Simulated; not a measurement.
# La4Te3F4, PBE: a self-consistent calculation at fixed positions

Program: an electronic-structure code (development build), plane waves with its own PAW datasets. The cell is a known structure type with other elements put in, at an estimated volume. It was generated, and needn't be a real material.

## Input

Lengths are in Å, energies in eV and positions fractional. Keys for the starting density, mixing and convergence are left out.

```yaml
crystal:
  lattice:
    - [-8.941683, 0.0, 0.0]
    - [0.0, -4.267295, 0.0]
    - [0.0, 2.133647, 6.860408]
  atoms:
    - { symbol: La, position: [0.0, 1.0e-05, 2.0e-05] }
    - { symbol: La, position: [0.5, 0.01807, 0.03614] }
    - { symbol: La, position: [0.76359, 0.6856, 0.3712] }
    - { symbol: La, position: [0.23641, 0.6856, 0.3712] }
    - { symbol: Te, position: [0.6431, 0.35729, 0.71458] }
    - { symbol: Te, position: [0.3569, 0.35729, 0.71458] }
    - { symbol: Te, position: [0.0, 0.31153, 0.62306] }
    - { symbol: F, position: [0.7562, 0.0897, 0.1794] }
    - { symbol: F, position: [0.2438, 0.0897, 0.1794] }
    - { symbol: F, position: [0.0, 0.5871, 0.1742] }
    - { symbol: F, position: [0.5, 0.6169, 0.2338] }
kpoints:
  mp_grid: { grid: [2, 5, 3], shift: [0.5, 0.5, 0.5] }
magnetization:
  spin_polarized: false
scf:
  occupations: { method: fermi_dirac }
  lower_state_search: "off"
hamiltonian:
  pseudopotentials: { kind: paw }
  xc: pbe
basis:
  ecutwfc: 420
```

## Result

- Free energy: -49187.3200 eV per cell, -4471.5745 eV per atom (its zero depends on the PAW datasets)
- Energy extrapolated to zero smearing: -49187.1462 eV per cell
- Valence electrons: 120
- k-points at the start of the run: 8
- Spin: not polarised

Electrons near each atom are the smooth valence density's integral over a sphere (radii in Å: La 1.40, Te 1.40, F 0.96). The spheres may overlap, only waves up to 11 Å⁻¹ are summed, and the values aren't ionic charges.

| Atom | Electrons |
|---|---|
| La 1 | 8.22 |
| La 2 | 8.25 |
| La 3 | 8.23 |
| La 4 | 8.23 |
| Te 5 | 14.25 |
| Te 6 | 14.25 |
| Te 7 | 14.17 |
| F 8 | 6.73 |
| F 9 | 6.73 |
| F 10 | 6.74 |
| F 11 | 6.72 |

Long-wave Fourier components of the smooth valence density, as its integral over the cell times exp(-iG·r), in electrons:

| h k l | d, Å | Re | Im |
|---|---|---|---|
| 1 0 0 | 8.942 | -1.47 | 0.00 |
| 0 0 1 | 6.860 | -1.96 | -1.24 |
| 1 0 1 | 5.443 | -4.15 | -5.80 |
| 1 0 -1 | 5.443 | -4.15 | 5.80 |
| 2 0 0 | 4.471 | 6.96 | 0.00 |
| 0 1 0 | 4.075 | -11.2 | -18.0 |
| 0 1 -1 | 4.075 | -11.2 | 18.0 |
| 2 0 1 | 3.746 | 9.78 | 8.99 |
| 2 0 -1 | 3.746 | 9.78 | -8.99 |
| 1 1 0 | 3.708 | 3.76 | 0.82 |
| 1 1 -1 | 3.708 | 3.76 | -0.82 |
| 1 -1 0 | 3.708 | 3.76 | -0.82 |
| 1 -1 1 | 3.708 | 3.76 | 0.82 |
| 0 0 2 | 3.430 | -25.8 | -26.5 |

This state isn't known to be the ground state.
